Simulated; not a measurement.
# In4Sb8S16Cl4, a composed functional: a self-consistent calculation at fixed positions

Program: an electronic-structure code (development build), plane waves with its own PAW datasets. The cell is a slab in vacuum. It was generated, and needn't be a real material.

## Input

Lengths are in Å, energies in eV and positions fractional. Keys for the starting density, mixing and convergence are left out.

```yaml
crystal:
  lattice:
    - [10.343968, 0.0, 0.0]
    - [-4.048653, -10.76874, 0.0]
    - [0.0, 0.0, 19.417399]
  atoms:
    - { symbol: In, position: [0.861734, 0.560326, 0.053599] }
    - { symbol: In, position: [0.772334, 0.450396, 0.227035] }
    - { symbol: In, position: [0.030004, 0.379735, 0.152872] }
    - { symbol: In, position: [0.921337, 0.270363, 0.335095] }
    - { symbol: Sb, position: [0.60744, 0.704014, 0.150851] }
    - { symbol: Sb, position: [0.488872, 0.585765, 0.328476] }
    - { symbol: Sb, position: [0.281798, 0.180035, 0.051137] }
    - { symbol: Sb, position: [0.178637, 0.110967, 0.242562] }
    - { symbol: Sb, position: [0.651357, 0.067745, 0.064229] }
    - { symbol: Sb, position: [0.55452, 0.951492, 0.265252] }
    - { symbol: Sb, position: [0.261231, 0.855748, 0.119553] }
    - { symbol: Sb, position: [0.164119, 0.76653, 0.312993] }
    - { symbol: S, position: [0.388615, 0.040245, 0.156049] }
    - { symbol: S, position: [0.31628, 0.956647, 0.343604] }
    - { symbol: S, position: [0.473827, 0.857514, 0.026339] }
    - { symbol: S, position: [0.346142, 0.760269, 0.231604] }
    - { symbol: S, position: [0.736974, 0.925258, 0.187549] }
    - { symbol: S, position: [0.622891, 0.826238, 0.354737] }
    - { symbol: S, position: [0.176441, 0.984831, 0.01416] }
    - { symbol: S, position: [0.049624, 0.871963, 0.196083] }
    - { symbol: S, position: [0.840309, 0.736627, 0.060083] }
    - { symbol: S, position: [0.727913, 0.660569, 0.250128] }
    - { symbol: S, position: [0.068764, 0.149937, 0.130612] }
    - { symbol: S, position: [0.936668, 0.053955, 0.308807] }
    - { symbol: Cl, position: [0.615245, 0.423724, 0.112328] }
    - { symbol: Cl, position: [0.486362, 0.30658, 0.285548] }
    - { symbol: Cl, position: [0.254528, 0.483782, 0.080567] }
    - { symbol: Cl, position: [0.171207, 0.390727, 0.27007] }
    - { symbol: S, position: [0.910757, 0.329943, 0.01463] }
    - { symbol: S, position: [0.782053, 0.229508, 0.218013] }
    - { symbol: S, position: [0.968186, 0.575899, 0.156631] }
    - { symbol: S, position: [0.87076, 0.456208, 0.347204] }
kpoints:
  mp_grid: { grid: [2, 2, 1], shift: [0.5, 0.5, 0.0] }
magnetization:
  spin_polarized: false
scf:
  occupations: { method: fermi_dirac }
  lower_state_search: "off"
hamiltonian:
  pseudopotentials: { kind: paw }
  xc: { exchange: { pbe: 0.42, rpw86: 0.58 }, correlation: lda }
basis:
  ecutwfc: 420
```

## Result

- Free energy: -94567.8982 eV per cell, -2955.2468 eV per atom (its zero depends on the PAW datasets)
- Energy extrapolated to zero smearing: -94567.7183 eV per cell
- Valence electrons: 296
- k-points at the start of the run: 2
- Spin: not polarised

Electrons near each atom are the smooth valence density's integral over a sphere (radii in Å: In 1.40, Sb 1.40, S 1.32, Cl 1.28). The spheres may overlap, only waves up to 11 Å⁻¹ are summed, and the values aren't ionic charges.

| Atom | Electrons |
|---|---|
| In 1 | 11.76 |
| In 2 | 11.43 |
| In 3 | 11.27 |
| In 4 | 11.39 |
| Sb 5 | 12.90 |
| Sb 6 | 12.75 |
| Sb 7 | 13.00 |
| Sb 8 | 12.82 |
| Sb 9 | 12.72 |
| Sb 10 | 12.96 |
| Sb 11 | 13.13 |
| Sb 12 | 13.04 |
| S 13 | 5.50 |
| S 14 | 5.34 |
| S 15 | 5.13 |
| S 16 | 5.38 |
| S 17 | 5.25 |
| S 18 | 5.21 |
| S 19 | 5.36 |
| S 20 | 5.14 |
| S 21 | 5.41 |
| S 22 | 5.29 |
| S 23 | 5.26 |
| S 24 | 5.14 |
| Cl 25 | 6.21 |
| Cl 26 | 6.14 |
| Cl 27 | 6.17 |
| Cl 28 | 6.21 |
| S 29 | 5.00 |
| S 30 | 5.28 |
| S 31 | 5.55 |
| S 32 | 5.29 |

Long-wave Fourier components of the smooth valence density, as its integral over the cell times exp(-iG·r), in electrons:

| h k l | d, Å | Re | Im |
|---|---|---|---|
| 0 0 1 | 19.417 | 84.4 | -215 |
| 0 1 0 | 10.769 | 8.42 | 5.27 |
| 0 0 2 | 9.709 | -65.9 | -56.7 |
| 1 0 0 | 9.682 | 2.56 | -0.07 |
| 0 1 1 | 9.417 | 15.8 | -7.66 |
| 0 1 -1 | 9.417 | 0.60 | -1.69 |
| 1 -1 0 | 8.930 | -23.1 | -3.81 |
| 1 0 1 | 8.665 | 4.94 | -1.54 |
| 1 0 -1 | 8.665 | 3.23 | -0.73 |
| 1 -1 1 | 8.113 | -2.85 | -2.94 |
| 1 -1 -1 | 8.113 | -9.27 | -32.4 |
| 0 1 2 | 7.211 | 1.85 | -11.0 |
| 0 1 -2 | 7.211 | 2.05 | -3.83 |
| 1 0 2 | 6.856 | 2.82 | -5.60 |

This state isn't known to be the ground state.
